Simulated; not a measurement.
# TmCo3B2, r2SCAN +U: a self-consistent calculation at fixed positions

Program: an electronic-structure code (development build), plane waves with its own PAW datasets. The cell is a known structure type with other elements put in, then strained and with its atoms displaced. It was generated, and needn't be a real material.

## Input

Lengths are in Å, energies in eV and positions fractional. Keys for the starting density, mixing and convergence are left out.

```yaml
crystal:
  lattice:
    - [2.28896, 4.251969, 0.052725]
    - [-2.589393, 4.425424, 0.077579]
    - [-0.015552, 0.047076, 3.169143]
  atoms:
    - { symbol: Tm, position: [0.993301, 0.002334, 0.99711], spin: 2.0 }
    - { symbol: Co, position: [0.492131, 0.503714, 0.505079], spin: -3.0 }
    - { symbol: Co, position: [0.501423, 0.996807, 0.48403], spin: 3.0 }
    - { symbol: Co, position: [0.004513, 0.495496, 0.490267], spin: -3.0 }
    - { symbol: B, position: [0.322211, 0.347441, 0.999679], spin: 0.0 }
    - { symbol: B, position: [0.676281, 0.664309, 0.005534], spin: 0.0 }
kpoints:
  mp_grid: { grid: [5, 4, 6], shift: [0.0, 0.0, 0.0] }
magnetization:
  spin_polarized: true
scf:
  occupations: { method: tetrahedron }
hamiltonian:
  pseudopotentials: { kind: paw }
  xc: r2scan
  hubbard:
    projectors: all-electron-ortho-atomic
    sites:
      - { species: Co, l: d, u_eff: 2.82 }
      - { species: Tm, l: f, u_eff: 4.87 }
basis:
  ecutwfc: 500
```

## Result

- Free energy: -28626.6209 eV per cell, -4771.1035 eV per atom (its zero depends on the PAW datasets)
- Valence electrons: 80
- k-points at the start of the run: 62
- Spin: collinear
- Total spin moment of the cell: about 1.0 μB

Electrons near each atom are the smooth valence density's integral over a sphere (radii in Å: Tm 1.40, Co 1.39, B 1.15). The spheres may overlap, only waves up to 11 Å⁻¹ are summed, and the values aren't ionic charges. The spin moments are the program's own, from other spheres that don't overlap.

| Atom | Electrons | Spin moment, μB |
|---|---|---|
| Tm 1 | 20.83 | 2.06 |
| Co 2 | 17.22 | -1.44 |
| Co 3 | 17.13 | 1.50 |
| Co 4 | 17.44 | -1.29 |
| B 5 | 2.97 | 0.03 |
| B 6 | 2.94 | 0.01 |

Long-wave Fourier components of the smooth valence density, as the integral over the cell of the density times exp(-iG·r), in electrons:

| h k l | d, Å | Re | Im |
|---|---|---|---|
| 0 1 0 | 4.377 | 1.76 | 0.03 |
| 1 1 0 | 4.329 | 1.89 | 0.80 |
| 1 0 0 | 4.123 | 2.16 | -0.23 |
| 0 0 1 | 3.168 | -19.8 | -1.45 |
| 0 1 1 | 2.594 | 24.7 | -0.90 |
| 1 1 1 | 2.593 | 24.5 | 2.80 |
| 1 2 0 | 2.563 | 4.36 | -0.05 |
| 0 1 -1 | 2.539 | 24.3 | 0.20 |
| 1 1 -1 | 2.522 | 24.2 | -2.26 |
| 1 0 1 | 2.520 | 24.3 | 1.71 |
| 1 0 -1 | 2.504 | 24.1 | 1.02 |
| 1 -1 0 | 2.435 | 4.02 | 2.62 |
| 2 1 0 | 2.410 | 4.03 | 0.38 |
| 0 2 0 | 2.188 | 42.6 | 0.21 |

This state isn't known to be the ground state. An open f shell has many self-consistent states, and a run often ends in a higher one.
